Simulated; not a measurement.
# YbOs2Si2, PBE: a self-consistent calculation at fixed positions

Program: an electronic-structure code (development build), plane waves with its own PAW datasets. The cell matches entry 1538237 of the Crystallography Open Database, at 1.005 times its volume per atom.

## Input

Lengths are in Å, energies in eV and positions fractional. Keys for the starting density, mixing and convergence are left out.

```yaml
crystal:
  lattice:
    - [0.0, 4.122591, 0.0]
    - [4.122591, 0.0, 0.0]
    - [2.061296, 2.061296, -4.816569]
  atoms:
    - { symbol: Yb, position: [0.0, 0.0, 0.0] }
    - { symbol: Os, position: [0.75, 0.25, 0.5] }
    - { symbol: Os, position: [0.25, 0.75, 0.5] }
    - { symbol: Si, position: [0.375, 0.375, 0.25] }
    - { symbol: Si, position: [0.625, 0.625, 0.75] }
kpoints:
  mp_grid: { grid: [5, 5, 4], shift: [0.0, 0.0, 0.0] }
magnetization:
  spin_polarized: false
scf:
  occupations: { method: fermi_dirac }
  lower_state_search: "off"
hamiltonian:
  pseudopotentials: { kind: paw }
  xc: pbe
basis:
  ecutwfc: 420
```

## Result

- Free energy: -37838.6926 eV per cell, -7567.7385 eV per atom (its zero depends on the PAW datasets)
- Energy extrapolated to zero smearing: -37838.5922 eV per cell
- Valence electrons: 64
- k-points at the start of the run: 33
- Spin: not polarised

Electrons near each atom are the smooth valence density's integral over a sphere (radii in Å: Yb 1.40, Os 1.40, Si 1.40). The spheres may overlap, only waves up to 11 Å⁻¹ are summed, and the values aren't ionic charges.

| Atom | Electrons |
|---|---|
| Yb 1 | 22.07 |
| Os 2 | 15.18 |
| Os 3 | 15.18 |
| Si 4 | 4.19 |
| Si 5 | 4.19 |

Long-wave Fourier components of the smooth valence density, as its integral over the cell times exp(-iG·r), in electrons:

| h k l | d, Å | Re | Im |
|---|---|---|---|
| 0 0 1 | 4.817 | -5.29 | 0.00 |
| 0 1 0 | 3.790 | 15.9 | 0.00 |
| 0 1 1 | 3.790 | 15.9 | 0.00 |
| 1 0 0 | 3.790 | 15.9 | 0.00 |
| 1 0 1 | 3.790 | 15.9 | 0.00 |
| 1 -1 0 | 2.915 | 0.49 | 0.00 |
| 1 1 1 | 2.915 | 0.49 | 0.00 |
| 0 1 -1 | 2.533 | 15.5 | 0.00 |
| 1 0 -1 | 2.533 | 15.5 | 0.00 |
| 0 1 2 | 2.533 | 15.5 | 0.00 |
| 1 0 2 | 2.533 | 15.5 | 0.00 |
| 1 1 0 | 2.494 | 29.0 | 0.00 |
| 1 -1 1 | 2.494 | 29.0 | 0.00 |
| 1 -1 -1 | 2.494 | 29.0 | 0.00 |

This state isn't known to be the ground state.
